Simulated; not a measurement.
# ScInAg2, a composed functional: a self-consistent calculation at fixed positions

Program: an electronic-structure code (development build), plane waves with its own PAW datasets. The cell is strained, with displaced atoms. It was generated, and needn't be a real material.

## Input

Lengths are in Å, energies in eV and positions fractional. Keys for the starting density, mixing and convergence are left out.

```yaml
crystal:
  lattice:
    - [-0.011592, 3.413971, 3.459227]
    - [3.487822, -0.018292, 3.465928]
    - [3.485432, 3.418281, -0.015902]
  atoms:
    - { symbol: Sc, position: [0.62004, 0.551946, 0.490229] }
    - { symbol: In, position: [0.995575, 0.998053, 0.050428] }
    - { symbol: Ag, position: [0.211923, 0.301001, 0.274001] }
    - { symbol: Ag, position: [0.828085, 0.65777, 0.785824] }
kpoints:
  mp_grid: { grid: [3, 3, 3], shift: [0, 0, 0] }
magnetization:
  spin_polarized: false
scf:
  occupations: { method: cold, width: 0.0104 }
hamiltonian:
  pseudopotentials: { kind: paw }
  xc:
    exchange: pbe
    correlation: pbe
    exx: { coeff: 0.175, omega: 0.218 }
basis:
  ecutwfc: 420
```

## Result

The hybrid ran on the mesh above. Its free energy and density were then corrected to a 5×5×5 mesh, by adding the change that a PBE run showed between the two meshes.

- Free energy: -22921.7540 eV per cell, -5730.4385 eV per atom (its zero depends on the PAW datasets)
- Valence electrons: 62
- k-points at the start of the run: 14
- Spin: not polarised

Electrons near each atom are the smooth valence density's integral over a sphere (radii in Å: Sc 1.40, In 1.40, Ag 1.40). The spheres may overlap, only waves up to 11 Å⁻¹ are summed, and the values aren't ionic charges.

| Atom | Electrons |
|---|---|
| Sc 1 | 9.64 |
| In 2 | 11.54 |
| Ag 3 | 18.21 |
| Ag 4 | 18.22 |

Long-wave Fourier components of the smooth valence density, as the integral over the cell of the density times exp(-iG·r), in electrons:

| h k l | d, Å | Re | Im |
|---|---|---|---|
| 0 1 0 | 4.009 | -10.8 | 0.93 |
| 0 0 1 | 4.005 | 2.30 | -3.62 |
| 1 0 0 | 3.998 | 14.4 | 4.24 |
| 1 1 1 | 3.980 | 6.42 | 3.76 |
| 0 1 1 | 3.492 | -10.5 | -2.91 |
| 1 1 0 | 3.470 | -16.0 | -6.02 |
| 1 0 1 | 3.425 | -10.8 | 0.95 |
| 1 0 -1 | 2.465 | 29.4 | -0.37 |
| 1 2 1 | 2.458 | 25.6 | -7.65 |
| 1 -1 0 | 2.450 | 24.8 | -5.70 |
| 0 1 -1 | 2.446 | 28.3 | 5.83 |
| 1 1 2 | 2.440 | 27.6 | -15.3 |
| 2 1 1 | 2.430 | 23.8 | -12.4 |
| 1 -1 -1 | 2.104 | -11.6 | 4.55 |

This state isn't known to be the ground state.
